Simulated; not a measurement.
# HoBi2O4Br, PBE: a self-consistent calculation at fixed positions

Program: an electronic-structure code (development build), plane waves with its own PAW datasets. The cell is a known structure type with other elements put in, then strained and with its atoms displaced. It was generated, and needn't be a real material.

## Input

Lengths are in Å, energies in eV and positions fractional. Keys for the starting density, mixing and convergence are left out.

```yaml
crystal:
  lattice:
    - [3.780238, -0.005335, 0.082152]
    - [-0.005335, 3.903426, 0.106369]
    - [0.19507, 0.252575, 9.421941]
  atoms:
    - { symbol: Ho, position: [0.998474, 0.025501, 0.988755] }
    - { symbol: Bi, position: [0.51354, 0.500598, 0.703229] }
    - { symbol: Bi, position: [0.541483, 0.455512, 0.291447] }
    - { symbol: O, position: [0.521379, 0.982482, 0.856418] }
    - { symbol: O, position: [0.990324, 0.494239, 0.879325] }
    - { symbol: O, position: [0.465106, 0.080553, 0.141736] }
    - { symbol: O, position: [0.980382, 0.462504, 0.193408] }
    - { symbol: Br, position: [0.960303, 0.941746, 0.491568] }
kpoints:
  mp_grid: { grid: [5, 5, 2], shift: [0.0, 0.0, 0.0] }
magnetization:
  spin_polarized: false
scf:
  occupations: { method: fermi_dirac }
  lower_state_search: "off"
hamiltonian:
  pseudopotentials: { kind: paw }
  xc: pbe
basis:
  ecutwfc: 420
```

## Result

- Free energy: -41164.5348 eV per cell, -5145.5668 eV per atom (its zero depends on the PAW datasets)
- Energy extrapolated to zero smearing: -41164.2012 eV per cell
- Valence electrons: 82
- k-points at the start of the run: 26
- Spin: not polarised

Electrons near each atom are the smooth valence density's integral over a sphere (radii in Å: Ho 1.40, Bi 1.40, O 0.95, Br 1.40). The spheres may overlap, only waves up to 11 Å⁻¹ are summed, and the values aren't ionic charges.

| Atom | Electrons |
|---|---|
| Ho 1 | 19.10 |
| Bi 2 | 12.52 |
| Bi 3 | 13.13 |
| O 4 | 5.61 |
| O 5 | 5.64 |
| O 6 | 5.64 |
| O 7 | 5.77 |
| Br 8 | 6.10 |

Long-wave Fourier components of the smooth valence density, as its integral over the cell times exp(-iG·r), in electrons:

| h k l | d, Å | Re | Im |
|---|---|---|---|
| 0 0 1 | 9.405 | 19.5 | -0.56 |
| 0 0 2 | 4.702 | -3.23 | 4.20 |
| 0 1 0 | 3.899 | -0.37 | -6.99 |
| 1 0 0 | 3.778 | 0.69 | 4.88 |
| 0 1 1 | 3.673 | 11.5 | -2.62 |
| 1 0 1 | 3.558 | 16.1 | -2.02 |
| 0 1 -1 | 3.535 | 22.3 | -7.06 |
| 1 0 -1 | 3.455 | 14.9 | -0.79 |
| 0 0 3 | 3.135 | 7.19 | 8.68 |
| 0 1 2 | 3.085 | 29.0 | 3.44 |
| 1 0 2 | 3.008 | 25.9 | 2.47 |
| 0 1 -2 | 2.925 | 31.2 | 0.31 |
| 1 0 -2 | 2.886 | 28.9 | -5.80 |
| 1 -1 0 | 2.719 | 12.2 | -3.71 |

This state isn't known to be the ground state.
